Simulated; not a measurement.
# Ti5Se8Tl, PBE: a self-consistent calculation at fixed positions

Program: an electronic-structure code (development build), plane waves with its own PAW datasets. The cell is strained, with displaced atoms. It was generated, and needn't be a real material.

## Input

Lengths are in Å, energies in eV and positions fractional. Keys for the starting density, mixing and convergence are left out.

```yaml
crystal:
  lattice:
    - [0.005368, 3.611001, -0.003308]
    - [9.422471, -1.791439, 0.001718]
    - [2.232195, 0.011482, -8.8775]
  atoms:
    - { symbol: Ti, position: [0.189643, 0.296314, 0.511934] }
    - { symbol: Ti, position: [0.825434, 0.690973, 0.4782] }
    - { symbol: Ti, position: [0.755856, 0.576182, 0.868171] }
    - { symbol: Ti, position: [0.242631, 0.430827, 0.147275] }
    - { symbol: Se, position: [0.675385, 0.31336, 0.002575] }
    - { symbol: Se, position: [0.306333, 0.669064, 0.007178] }
    - { symbol: Se, position: [0.893046, 0.858379, 0.674762] }
    - { symbol: Se, position: [0.110794, 0.133183, 0.337377] }
    - { symbol: Ti, position: [0.481469, 0.997632, 0.507984] }
    - { symbol: Se, position: [0.249267, 0.513983, 0.66588] }
    - { symbol: Se, position: [0.726332, 0.494112, 0.322474] }
    - { symbol: Se, position: [0.598948, 0.163534, 0.668903] }
    - { symbol: Se, position: [0.418164, 0.82563, 0.293586] }
    - { symbol: Tl, position: [0.994126, 0.004354, 0.989818] }
kpoints:
  mp_grid: { grid: [5, 2, 2], shift: [0.5, 0.5, 0.0] }
magnetization:
  spin_polarized: false
scf:
  occupations: { method: fermi_dirac }
  lower_state_search: "off"
hamiltonian:
  pseudopotentials: { kind: paw }
  xc: pbe
basis:
  ecutwfc: 420
```

## Result

- Free energy: -67709.5407 eV per cell, -4836.3958 eV per atom (its zero depends on the PAW datasets)
- Energy extrapolated to zero smearing: -67709.3462 eV per cell
- Valence electrons: 201
- k-points at the start of the run: 10
- Spin: not polarised

Electrons near each atom are the smooth valence density's integral over a sphere (radii in Å: Ti 1.40, Se 1.40, Tl 1.40). The spheres may overlap, only waves up to 11 Å⁻¹ are summed, and the values aren't ionic charges.

| Atom | Electrons |
|---|---|
| Ti 1 | 10.95 |
| Ti 2 | 10.79 |
| Ti 3 | 10.93 |
| Ti 4 | 11.06 |
| Se 5 | 15.08 |
| Se 6 | 15.26 |
| Se 7 | 15.16 |
| Se 8 | 15.19 |
| Ti 9 | 11.13 |
| Se 10 | 15.08 |
| Se 11 | 15.17 |
| Se 12 | 15.25 |
| Se 13 | 15.01 |
| Tl 14 | 11.10 |

Long-wave Fourier components of the smooth valence density, as the integral over the cell of the density times exp(-iG·r), in electrons:

| h k l | d, Å | Re | Im |
|---|---|---|---|
| 0 1 0 | 9.141 | -13.3 | 1.05 |
| 0 0 1 | 8.877 | -17.5 | -2.32 |
| 0 1 1 | 7.323 | -21.1 | 5.77 |
| 0 1 -1 | 5.710 | -16.2 | -0.75 |
| 0 2 0 | 4.570 | 7.52 | -6.24 |
| 0 2 1 | 4.539 | 10.8 | 3.42 |
| 0 1 2 | 4.441 | -7.19 | -6.60 |
| 0 0 2 | 4.439 | 13.0 | -4.32 |
| 0 2 -1 | 3.712 | -9.61 | 1.06 |
| 0 2 2 | 3.662 | 2.67 | -6.50 |
| 0 1 -2 | 3.658 | 7.75 | -5.89 |
| 1 0 0 | 3.544 | -5.71 | -0.85 |
| 1 -1 0 | 3.541 | 5.51 | -0.25 |
| 1 0 1 | 3.349 | -15.3 | 4.89 |

This state isn't known to be the ground state.
